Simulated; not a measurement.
# Tl2MnAlAs4, PBE: a self-consistent calculation at fixed positions

Program: an electronic-structure code (development build), plane waves with its own PAW datasets. The cell is a known structure type with other elements put in, then strained and with its atoms displaced. It was generated, and needn't be a real material.

## Input

Lengths are in Å, energies in eV and positions fractional. Keys for the starting density, mixing and convergence are left out.

```yaml
crystal:
  lattice:
    - [-3.856199, 3.817253, 3.201129]
    - [3.85791, -3.842444, 3.233112]
    - [3.843688, 3.829933, -3.231077]
  atoms:
    - { symbol: Tl, position: [0.498887, 0.00426, 0.518682] }
    - { symbol: Tl, position: [0.983851, 0.489474, 0.485098] }
    - { symbol: Mn, position: [0.461998, 0.479962, 0.966944] }
    - { symbol: Al, position: [0.007348, 0.984453, 0.978] }
    - { symbol: As, position: [0.41769, 0.417377, 0.297061] }
    - { symbol: As, position: [0.54947, 0.942854, 0.991471] }
    - { symbol: As, position: [0.101279, 0.079963, 0.636471] }
    - { symbol: As, position: [0.997736, 0.642011, 0.047956] }
kpoints:
  mp_grid: { grid: [4, 4, 4], shift: [0.5, 0.5, 0.5] }
magnetization:
  spin_polarized: false
scf:
  occupations: { method: fermi_dirac }
  lower_state_search: "off"
hamiltonian:
  pseudopotentials: { kind: paw }
  xc: pbe
basis:
  ecutwfc: 420
```

## Result

- Free energy: -46746.5370 eV per cell, -5843.3171 eV per atom (its zero depends on the PAW datasets)
- Energy extrapolated to zero smearing: -46746.4294 eV per cell
- Valence electrons: 104
- k-points at the start of the run: 32
- Spin: not polarised

Electrons near each atom are the smooth valence density's integral over a sphere (radii in Å: Tl 1.40, Mn 1.40, Al 1.40, As 1.40). The spheres may overlap, only waves up to 11 Å⁻¹ are summed, and the values aren't ionic charges.

| Atom | Electrons |
|---|---|
| Tl 1 | 11.23 |
| Tl 2 | 11.22 |
| Mn 3 | 14.45 |
| Al 4 | 2.21 |
| As 5 | 14.05 |
| As 6 | 13.79 |
| As 7 | 14.05 |
| As 8 | 13.94 |

Long-wave Fourier components of the smooth valence density, as its integral over the cell times exp(-iG·r), in electrons:

| h k l | d, Å | Re | Im |
|---|---|---|---|
| 1 -1 0 | 5.435 | 1.77 | -3.43 |
| 0 0 1 | 5.418 | 7.13 | -2.59 |
| 0 1 -1 | 4.942 | -12.3 | -2.45 |
| 0 1 0 | 4.939 | -7.16 | -0.49 |
| 1 0 -1 | 4.936 | -14.3 | -2.62 |
| 1 0 0 | 4.904 | -11.1 | -11.9 |
| 1 -1 -1 | 3.851 | 5.15 | -0.35 |
| 1 -1 1 | 3.824 | 0.71 | 2.74 |
| 1 1 -1 | 3.217 | -13.5 | 14.1 |
| 1 -2 0 | 3.041 | -16.8 | 26.6 |
| 1 -2 1 | 3.035 | -16.2 | 27.2 |
| 1 0 -2 | 3.034 | -1.28 | 27.3 |
| 2 -1 -1 | 3.031 | -10.8 | -28.6 |
| 0 1 -2 | 3.029 | -1.51 | 29.1 |

This state isn't known to be the ground state.
